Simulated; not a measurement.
# Ge4Rh8, a composed functional: a self-consistent calculation at fixed positions

Program: an electronic-structure code (development build), plane waves with its own PAW datasets. The cell is strained, with displaced atoms. It was generated, and needn't be a real material.

## Input

Lengths are in Å, energies in eV and positions fractional. Keys for the starting density, mixing and convergence are left out.

```yaml
crystal:
  lattice:
    - [7.813334, 0.002976, 0.009981]
    - [0.002139, 5.627425, 0.004479]
    - [0.005274, 0.003293, 4.129239]
  atoms:
    - { symbol: Ge, position: [0.606105, 0.715529, 0.255727] }
    - { symbol: Ge, position: [0.394225, 0.282243, 0.745698] }
    - { symbol: Ge, position: [0.103778, 0.782938, 0.747383] }
    - { symbol: Ge, position: [0.89459, 0.209194, 0.260586] }
    - { symbol: Rh, position: [0.205822, 0.026399, 0.259359] }
    - { symbol: Rh, position: [0.791425, 0.970341, 0.747184] }
    - { symbol: Rh, position: [0.707838, 0.473431, 0.741474] }
    - { symbol: Rh, position: [0.295771, 0.53143, 0.248022] }
    - { symbol: Rh, position: [0.569835, 0.160618, 0.238913] }
    - { symbol: Rh, position: [0.428252, 0.837178, 0.744355] }
    - { symbol: Rh, position: [0.075522, 0.336165, 0.750576] }
    - { symbol: Rh, position: [0.933408, 0.660761, 0.249819] }
kpoints:
  mp_grid: { grid: [3, 3, 4], shift: [0.0, 0.0, 0.5] }
magnetization:
  spin_polarized: false
scf:
  occupations: { method: cold, width: 0.121 }
  lower_state_search: "off"
hamiltonian:
  pseudopotentials: { kind: paw }
  xc: { exchange: rpw86, correlation: none }
basis:
  ecutwfc: 420
```

## Result

- Free energy: -68188.5279 eV per cell, -5682.3773 eV per atom (its zero depends on the PAW datasets)
- Energy extrapolated to zero smearing: -68188.5142 eV per cell
- Valence electrons: 192
- k-points at the start of the run: 18
- Spin: not polarised

Electrons near each atom are the smooth valence density's integral over a sphere (radii in Å: Ge 1.40, Rh 1.40). The spheres may overlap, only waves up to 11 Å⁻¹ are summed, and the values aren't ionic charges.

| Atom | Electrons |
|---|---|
| Ge 1 | 13.21 |
| Ge 2 | 13.23 |
| Ge 3 | 13.23 |
| Ge 4 | 13.19 |
| Rh 5 | 16.27 |
| Rh 6 | 16.26 |
| Rh 7 | 16.24 |
| Rh 8 | 16.26 |
| Rh 9 | 16.37 |
| Rh 10 | 16.38 |
| Rh 11 | 16.37 |
| Rh 12 | 16.37 |

Long-wave Fourier components of the smooth valence density, as its integral over the cell times exp(-iG·r), in electrons:

| h k l | d, Å | Re | Im |
|---|---|---|---|
| 1 0 0 | 7.813 | -0.12 | -0.67 |
| 0 1 0 | 5.627 | 0.65 | 0.80 |
| 1 1 0 | 4.568 | -3.63 | 0.59 |
| 1 -1 0 | 4.565 | -3.36 | 0.17 |
| 0 0 1 | 4.129 | -2.69 | 0.06 |
| 2 0 0 | 3.907 | -0.80 | -0.55 |
| 1 0 1 | 3.655 | -0.65 | -0.26 |
| 1 0 -1 | 3.647 | -0.62 | -0.03 |
| 0 1 1 | 3.332 | 0.04 | -0.81 |
| 0 1 -1 | 3.327 | -0.62 | -0.10 |
| 2 1 0 | 3.210 | 3.81 | 0.48 |
| 2 -1 0 | 3.208 | -3.69 | -0.22 |
| 1 1 1 | 3.067 | 0.72 | 1.27 |
| 1 -1 1 | 3.062 | -1.97 | 0.51 |

This state isn't known to be the ground state.
